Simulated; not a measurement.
# Hg2Ag4I3BiS2, a composed functional: a self-consistent calculation at fixed positions

Program: an electronic-structure code (development build), plane waves with its own PAW datasets. The cell is a crystal's, with a point defect. It was generated, and needn't be a real material.

## Input

Lengths are in Å, energies in eV and positions fractional. Keys for the starting density, mixing and convergence are left out.

```yaml
crystal:
  lattice:
    - [0.002968, 7.108413, 0.032706]
    - [6.675631, -3.551457, -0.03569]
    - [0.019843, -0.0311, -6.803917]
  atoms:
    - { symbol: Hg, position: [0.030704, 0.016008, 0.063211] }
    - { symbol: Hg, position: [0.90259, 0.945699, 0.563935] }
    - { symbol: Ag, position: [0.497891, 0.695424, 0.195487] }
    - { symbol: Ag, position: [0.491021, 0.355981, 0.714821] }
    - { symbol: Ag, position: [0.814974, 0.292889, 0.252922] }
    - { symbol: Ag, position: [0.178662, 0.662981, 0.739444] }
    - { symbol: I, position: [0.444614, 0.322109, 0.323101] }
    - { symbol: I, position: [0.555111, 0.715455, 0.841423] }
    - { symbol: I, position: [0.093179, 0.660805, 0.302214] }
    - { symbol: Bi, position: [0.896747, 0.29597, 0.800938] }
    - { symbol: S, position: [0.774188, 0.979427, 0.327668] }
    - { symbol: S, position: [0.224393, 0.959281, 0.855545] }
kpoints:
  mp_grid: { grid: [3, 3, 3], shift: [0.0, 0.5, 0.5] }
magnetization:
  spin_polarized: false
scf:
  occupations: { method: gaussian, width: 0.2122 }
  lower_state_search: "off"
hamiltonian:
  pseudopotentials: { kind: paw }
  xc:
    exchange: { pbe: { weight: 1.0, kappa: 1.223, mu: 0.1011 } }
    correlation: lda
total_charge: -1
basis:
  ecutwfc: 420
```

## Result

- Free energy: -94060.2568 eV per cell, -7838.3547 eV per atom (its zero depends on the PAW datasets)
- Energy extrapolated to zero smearing: -94060.1881 eV per cell
- Valence electrons: 195
- k-points at the start of the run: 14
- Spin: not polarised

Electrons near each atom are the smooth valence density's integral over a sphere (radii in Å: Hg 1.40, Ag 1.40, I 1.40, Bi 1.40, S 1.32). The spheres may overlap, only waves up to 11 Å⁻¹ are summed, and the values aren't ionic charges.

| Atom | Electrons |
|---|---|
| Hg 1 | 18.84 |
| Hg 2 | 19.11 |
| Ag 3 | 18.36 |
| Ag 4 | 18.04 |
| Ag 5 | 18.24 |
| Ag 6 | 18.36 |
| I 7 | 15.22 |
| I 8 | 15.36 |
| I 9 | 15.23 |
| Bi 10 | 12.97 |
| S 11 | 6.44 |
| S 12 | 5.63 |

Long-wave Fourier components of the smooth valence density, as its integral over the cell times exp(-iG·r), in electrons:

| h k l | d, Å | Re | Im |
|---|---|---|---|
| 0 0 1 | 6.804 | 2.16 | -2.58 |
| 0 1 0 | 6.677 | -7.02 | 8.31 |
| 1 0 0 | 6.277 | 8.09 | 5.28 |
| 1 -1 0 | 6.272 | 13.1 | 13.9 |
| 0 1 1 | 4.779 | -1.64 | 3.77 |
| 0 1 -1 | 4.752 | 11.2 | 9.24 |
| 1 -1 -1 | 4.637 | -0.52 | 7.57 |
| 1 0 -1 | 4.626 | -12.1 | -3.82 |
| 1 0 1 | 4.601 | 8.38 | -8.38 |
| 1 -1 1 | 4.587 | 2.80 | 15.8 |
| 1 1 0 | 3.774 | 60.0 | 12.3 |
| 1 -2 0 | 3.771 | 64.5 | 7.09 |
| 2 -1 0 | 3.554 | -50.7 | 5.36 |
| 0 0 2 | 3.402 | -61.2 | 1.58 |

This state isn't known to be the ground state.
